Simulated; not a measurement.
# CNH5, PBE: a self-consistent calculation at fixed positions

Program: an electronic-structure code (development build), plane waves with its own PAW datasets. The system is an isolated atom, molecule or cluster in a periodic box.

## Input

Lengths are in Å, energies in eV and positions fractional. Keys for the starting density, mixing and convergence are left out.

```yaml
crystal:
  lattice:
    - [9.527515, 0.0, 0.0]
    - [0.0, 9.121445, 0.0]
    - [0.0, 0.0, 9.136495]
  atoms:
    - { symbol: C, position: [0.53631375, 0.459443593, 0.455973288] }
    - { symbol: "N", position: [0.473636817, 0.60751514, 0.498192858] }
    - { symbol: H, position: [0.62424315, 0.489070564, 0.391838352] }
    - { symbol: H, position: [0.583378718, 0.418584858, 0.557979718] }
    - { symbol: H, position: [0.469544741, 0.39248486, 0.41290984] }
    - { symbol: H, position: [0.450085462, 0.603802831, 0.608161648] }
    - { symbol: H, position: [0.37575685, 0.607008367, 0.438270054] }
kpoints:
  mp_grid: { grid: [1, 1, 1], shift: [0.0, 0.0, 0.0] }
magnetization:
  spin_polarized: false
scf:
  occupations: { method: fermi_dirac }
  lower_state_search: "off"
hamiltonian:
  pseudopotentials: { kind: paw }
  xc: pbe
basis:
  ecutwfc: 420
```

## Result

- Free energy: -714.7739 eV per cell, -102.1106 eV per atom (its zero depends on the PAW datasets)
- Energy extrapolated to zero smearing: -714.7739 eV per cell
- Valence electrons: 14
- k-points at the start of the run: 1
- Spin: not polarised

Electrons near each atom are the smooth valence density's integral over a sphere (radii in Å: C 1.06, N 1.02, H 0.66). The spheres may overlap, only waves up to 11 Å⁻¹ are summed, and the values aren't ionic charges.

| Atom | Electrons |
|---|---|
| C 1 | 4.77 |
| N 2 | 5.31 |
| H 3 | 0.93 |
| H 4 | 0.87 |
| H 5 | 1.05 |
| H 6 | 0.95 |
| H 7 | 0.86 |

Long-wave Fourier components of the smooth valence density, as its integral over the cell times exp(-iG·r), in electrons:

| h k l | d, Å | Re | Im |
|---|---|---|---|
| 1 0 0 | 9.527 | -12.5 | 0.17 |
| 0 0 1 | 9.136 | -12.5 | -1.63 |
| 0 1 0 | 9.121 | -11.3 | 2.18 |
| 1 0 1 | 6.594 | 11.6 | 1.29 |
| 1 0 -1 | 6.594 | 10.9 | -1.43 |
| 1 1 0 | 6.589 | 11.4 | -2.43 |
| 1 -1 0 | 6.589 | 8.73 | 1.57 |
| 0 1 1 | 6.455 | 9.62 | -0.65 |
| 0 1 -1 | 6.455 | 10.6 | -3.57 |
| 1 1 1 | 5.344 | -10.1 | 1.02 |
| 1 1 -1 | 5.344 | -10.4 | 3.46 |
| 1 -1 1 | 5.344 | -8.69 | -2.85 |
| 1 -1 -1 | 5.344 | -6.99 | -0.43 |
| 2 0 0 | 4.764 | 8.96 | -0.13 |

This state isn't known to be the ground state.
